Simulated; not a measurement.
# AuCu3, a composed functional: a self-consistent calculation at fixed positions

Program: an electronic-structure code (development build), plane waves with its own PAW datasets. The cell is a known structure type with other elements put in, at an estimated volume. It was generated, and needn't be a real material.

## Input

Lengths are in Å, energies in eV and positions fractional. Keys for the starting density, mixing and convergence are left out.

```yaml
crystal:
  lattice:
    - [4.10487098, 0.0, 0.0]
    - [0.0, 4.10487098, 0.0]
    - [0.0, 0.0, 4.10487098]
  atoms:
    - { symbol: Au, position: [0.0, 0.0, 0.0] }
    - { symbol: Cu, position: [0.5, 0.0, 0.0] }
    - { symbol: Cu, position: [0.0, 0.5, 0.0] }
    - { symbol: Cu, position: [0.0, 0.0, 0.5] }
kpoints:
  mp_grid: { grid: [5, 5, 5], shift: [0.0, 0.0, 0.0] }
magnetization:
  spin_polarized: false
scf:
  occupations: { method: fermi_dirac }
  lower_state_search: "off"
hamiltonian:
  pseudopotentials: { kind: paw }
  xc: { exchange: { rpw86: 0.14, b88: 0.86 }, correlation: pbe }
basis:
  ecutwfc: 420
```

## Result

- Free energy: -33094.8001 eV per cell, -8273.7000 eV per atom (its zero depends on the PAW datasets)
- Energy extrapolated to zero smearing: -33094.7777 eV per cell
- Valence electrons: 76
- k-points at the start of the run: 10
- Spin: not polarised

Electrons near each atom are the smooth valence density's integral over a sphere (radii in Å: Au 1.40, Cu 1.40). The spheres may overlap, only waves up to 11 Å⁻¹ are summed, and the values aren't ionic charges.

| Atom | Electrons |
|---|---|
| Au 1 | 19.69 |
| Cu 2 | 19.69 |
| Cu 3 | 19.69 |
| Cu 4 | 19.69 |

Long-wave Fourier components of the smooth valence density, as its integral over the cell times exp(-iG·r), in electrons:

| h k l | d, Å | Re | Im |
|---|---|---|---|
| 0 0 1 | 4.105 | 30.7 | 0.00 |
| 0 1 0 | 4.105 | 30.7 | 0.00 |
| 1 0 0 | 4.105 | 30.7 | 0.00 |
| 0 1 1 | 2.903 | -3.00 | 0.00 |
| 0 1 -1 | 2.903 | -3.00 | 0.00 |
| 1 0 1 | 2.903 | -3.00 | 0.00 |
| 1 0 -1 | 2.903 | -3.00 | 0.00 |
| 1 1 0 | 2.903 | -3.00 | 0.00 |
| 1 -1 0 | 2.903 | -3.00 | 0.00 |
| 1 1 1 | 2.370 | -29.5 | 0.00 |
| 1 1 -1 | 2.370 | -29.5 | 0.00 |
| 1 -1 1 | 2.370 | -29.5 | 0.00 |
| 1 -1 -1 | 2.370 | -29.5 | 0.00 |
| 0 0 2 | 2.052 | 42.3 | 0.00 |

This state isn't known to be the ground state.
